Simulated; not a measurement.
# Cs4Sn3Ga, a composed functional: a self-consistent calculation at fixed positions

Program: an electronic-structure code (development build), plane waves with its own PAW datasets. The cell is a crystal's, with a point defect. It was generated, and needn't be a real material.

## Input

Lengths are in Å, energies in eV and positions fractional. Keys for the starting density, mixing and convergence are left out.

```yaml
crystal:
  lattice:
    - [5.809607, 0.027153, 0.010149]
    - [0.035839, 5.850693, 4.805323]
    - [-0.018467, -5.787039, 4.730946]
  atoms:
    - { symbol: Cs, position: [0.506059, 0.758574, 0.278] }
    - { symbol: Cs, position: [0.511649, 0.246774, 0.742326] }
    - { symbol: Sn, position: [0.022009, 0.483518, 0.986139] }
    - { symbol: Ga, position: [0.030944, 0.03199, 0.502405] }
    - { symbol: Sn, position: [0.49069, 0.249178, 0.245354] }
    - { symbol: Sn, position: [0.452122, 0.786361, 0.757756] }
    - { symbol: Cs, position: [0.968261, 0.008261, 0.025692] }
    - { symbol: Cs, position: [0.018162, 0.52462, 0.470469] }
kpoints:
  mp_grid: { grid: [3, 3, 3], shift: [0.0, 0.0, 0.0] }
magnetization:
  spin_polarized: false
scf:
  occupations: { method: fermi_dirac }
  lower_state_search: "off"
hamiltonian:
  pseudopotentials: { kind: paw }
  xc:
    exchange: { pbe: { weight: 1.0, kappa: 1.216, mu: 0.2578 } }
    correlation: { pbe: { weight: 1.0, beta: 0.0736 } }
basis:
  ecutwfc: 420
```

## Result

- Free energy: -44836.0518 eV per cell, -5604.5065 eV per atom (its zero depends on the PAW datasets)
- Energy extrapolated to zero smearing: -44835.9266 eV per cell
- Valence electrons: 91
- k-points at the start of the run: 14
- Spin: not polarised

Electrons near each atom are the smooth valence density's integral over a sphere (radii in Å: Cs 1.40, Sn 1.40, Ga 1.40). The spheres may overlap, only waves up to 11 Å⁻¹ are summed, and the values aren't ionic charges.

| Atom | Electrons |
|---|---|
| Cs 1 | 6.73 |
| Cs 2 | 6.73 |
| Sn 3 | 12.08 |
| Ga 4 | 11.61 |
| Sn 5 | 12.11 |
| Sn 6 | 12.11 |
| Cs 7 | 6.73 |
| Cs 8 | 6.73 |

Long-wave Fourier components of the smooth valence density, as its integral over the cell times exp(-iG·r), in electrons:

| h k l | d, Å | Re | Im |
|---|---|---|---|
| 0 1 0 | 7.423 | 2.80 | -3.35 |
| 0 0 1 | 7.329 | -0.03 | -1.09 |
| 0 1 -1 | 5.818 | 0.01 | -2.52 |
| 1 0 0 | 5.809 | -0.28 | -6.88 |
| 0 1 1 | 4.768 | -21.2 | 1.03 |
| 1 1 0 | 4.594 | -0.80 | -1.58 |
| 1 0 -1 | 4.560 | -2.26 | 2.31 |
| 1 -1 0 | 4.556 | -5.28 | 2.30 |
| 1 0 1 | 4.546 | 2.93 | 1.72 |
| 1 1 -1 | 4.130 | -21.6 | 2.79 |
| 1 -1 1 | 4.092 | -20.7 | -3.35 |
| 0 2 0 | 3.712 | 0.23 | 0.72 |
| 1 1 1 | 3.692 | 0.47 | 5.38 |
| 1 -1 -1 | 3.679 | -1.78 | 9.19 |

This state isn't known to be the ground state.
